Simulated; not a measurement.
# Ge8Mo4, PBE +U: a self-consistent calculation at fixed positions

Program: an electronic-structure code (development build), plane waves with its own PAW datasets. The cell is a slab in vacuum. It was generated, and needn't be a real material.

## Input

Lengths are in Å, energies in eV and positions fractional. Keys for the starting density, mixing and convergence are left out.

```yaml
crystal:
  lattice:
    - [3.350176, 0.0, 0.0]
    - [-0.056949, 10.293359, 0.0]
    - [0.0, 0.0, 21.25419796]
  atoms:
    - { symbol: Ge, position: [0.226744, 0.245163, 0.51942035] }
    - { symbol: Ge, position: [0.730948, 0.842525, 0.58043283] }
    - { symbol: Ge, position: [0.259196, 0.699793, 0.53558764] }
    - { symbol: Ge, position: [0.736797, 0.287912, 0.60007901] }
    - { symbol: Mo, position: [0.231291, 0.464472, 0.57868074] }
    - { symbol: Mo, position: [0.759241, 0.797061, 0.46269012] }
    - { symbol: Mo, position: [0.258801, 0.395282, 0.4232855] }
    - { symbol: Mo, position: [0.735089, 0.067709, 0.53778555] }
    - { symbol: Ge, position: [0.243264, 0.655571, 0.399921] }
    - { symbol: Ge, position: [0.759756, 0.197683, 0.42471119] }
    - { symbol: Ge, position: [0.245349, 0.981754, 0.46087962] }
    - { symbol: Ge, position: [0.756726, 0.528364, 0.48876518] }
kpoints:
  mp_grid: { grid: [5, 2, 1], shift: [0.5, 0.5, 0.0] }
magnetization:
  spin_polarized: false
scf:
  occupations: { method: fermi_dirac }
  lower_state_search: "off"
hamiltonian:
  pseudopotentials: { kind: paw }
  xc: pbe
  hubbard:
    projectors: all-electron-ortho-atomic
    sites: [{ species: Mo, l: d, u: 3.02, j: 0.96 }]
efield:
  axis: 3
  dipole_correction: true
  amplitude: 0.247
basis:
  ecutwfc: 420
```

## Result

- Free energy: -54166.6485 eV per cell, -4513.8874 eV per atom (its zero depends on the PAW datasets)
- Energy extrapolated to zero smearing: -54166.5047 eV per cell
- Valence electrons: 168
- k-points at the start of the run: 5
- Spin: not polarised

Electrons near each atom are the smooth valence density's integral over a sphere (radii in Å: Ge 1.40, Mo 1.40). The spheres may overlap, only waves up to 11 Å⁻¹ are summed, and the values aren't ionic charges.

| Atom | Electrons |
|---|---|
| Ge 1 | 13.60 |
| Ge 2 | 13.11 |
| Ge 3 | 13.54 |
| Ge 4 | 13.26 |
| Mo 5 | 12.80 |
| Mo 6 | 13.08 |
| Mo 7 | 12.70 |
| Mo 8 | 13.00 |
| Ge 9 | 12.91 |
| Ge 10 | 13.00 |
| Ge 11 | 13.25 |
| Ge 12 | 13.33 |

Eigenvalues of the Hubbard occupation matrices (for one spin):

- Mo 5 4d: 0.41 0.54 0.56 0.60 0.65
- Mo 6 4d: 0.50 0.51 0.56 0.62 0.64
- Mo 7 4d: 0.41 0.51 0.56 0.61 0.64
- Mo 8 4d: 0.47 0.53 0.58 0.61 0.61

Long-wave Fourier components of the smooth valence density, as its integral over the cell times exp(-iG·r), in electrons:

| h k l | d, Å | Re | Im |
|---|---|---|---|
| 0 0 1 | 21.254 | -153 | 0.93 |
| 0 0 2 | 10.627 | 112 | -1.50 |
| 0 1 0 | 10.293 | -10.0 | -3.95 |
| 0 1 1 | 9.264 | 11.5 | 4.43 |
| 0 1 -1 | 9.264 | 3.10 | 1.08 |
| 0 1 2 | 7.394 | -6.24 | -1.95 |
| 0 1 -2 | 7.394 | 5.28 | 2.59 |
| 0 0 3 | 7.085 | -60.6 | 1.51 |
| 0 1 3 | 5.836 | -3.26 | -2.69 |
| 0 1 -3 | 5.836 | -10.8 | -5.25 |
| 0 0 4 | 5.314 | 13.1 | -1.01 |
| 0 2 0 | 5.147 | -17.2 | 2.26 |
| 0 2 1 | 5.002 | 3.84 | -2.69 |
| 0 2 -1 | 5.002 | 24.5 | 0.52 |

This state isn't known to be the ground state.
